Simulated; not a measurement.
# Fe2B2Os, r2SCAN: a self-consistent calculation at fixed positions

Program: an electronic-structure code (development build), plane waves with its own PAW datasets. The cell is a known structure type with other elements put in, then strained and with its atoms displaced. It was generated, and needn't be a real material.

## Input

Lengths are in Å, energies in eV and positions fractional. Keys for the starting density, mixing and convergence are left out.

```yaml
crystal:
  lattice:
    - [0.069791, 3.373185, 0.063281]
    - [3.334476, 0.069791, 0.003966]
    - [1.696852, 1.637204, -4.401258]
  atoms:
    - { symbol: Fe, position: [0.736201, 0.231894, 0.496312] }
    - { symbol: Fe, position: [0.235801, 0.759281, 0.490897] }
    - { symbol: B, position: [0.38234, 0.369101, 0.247888] }
    - { symbol: B, position: [0.621635, 0.610684, 0.751935] }
    - { symbol: Os, position: [0.988873, 0.982004, 0.995173] }
kpoints:
  mp_grid: { grid: [6, 6, 4], shift: [0.0, 0.5, 0.5] }
magnetization:
  spin_polarized: false
scf:
  occupations: { method: fermi_dirac }
  lower_state_search: "off"
hamiltonian:
  pseudopotentials: { kind: paw }
  xc: r2scan
basis:
  ecutwfc: 500
```

## Result

- Free energy: -20680.1248 eV per cell, -4136.0250 eV per atom (its zero depends on the PAW datasets)
- Energy extrapolated to zero smearing: -20680.0286 eV per cell
- Valence electrons: 54
- k-points at the start of the run: 72
- Spin: not polarised

Electrons near each atom are the smooth valence density's integral over a sphere (radii in Å: Fe 1.40, B 1.15, Os 1.40). The spheres may overlap, only waves up to 11 Å⁻¹ are summed, and the values aren't ionic charges.

| Atom | Electrons |
|---|---|
| Fe 1 | 16.91 |
| Fe 2 | 16.90 |
| B 3 | 3.17 |
| B 4 | 3.08 |
| Os 5 | 14.62 |

Long-wave Fourier components of the smooth valence density, as its integral over the cell times exp(-iG·r), in electrons:

| h k l | d, Å | Re | Im |
|---|---|---|---|
| 0 0 1 | 4.433 | -15.1 | -0.73 |
| 1 0 0 | 3.190 | 7.45 | 0.71 |
| 0 1 0 | 3.120 | 9.33 | 0.99 |
| 0 1 1 | 3.118 | 5.71 | 1.12 |
| 1 0 1 | 3.111 | 6.95 | 0.92 |
| 1 1 1 | 2.420 | -11.0 | -1.52 |
| 1 -1 0 | 2.321 | -11.0 | -1.58 |
| 1 0 -1 | 2.264 | 7.73 | 0.24 |
| 0 0 2 | 2.216 | 23.0 | 1.86 |
| 0 1 -1 | 2.212 | 5.19 | 0.60 |
| 0 1 2 | 2.210 | 8.01 | 1.23 |
| 1 0 2 | 2.181 | 7.56 | 0.86 |
| 1 1 0 | 2.150 | 23.4 | 3.12 |
| 1 1 2 | 2.099 | 22.4 | 4.74 |

This state isn't known to be the ground state.
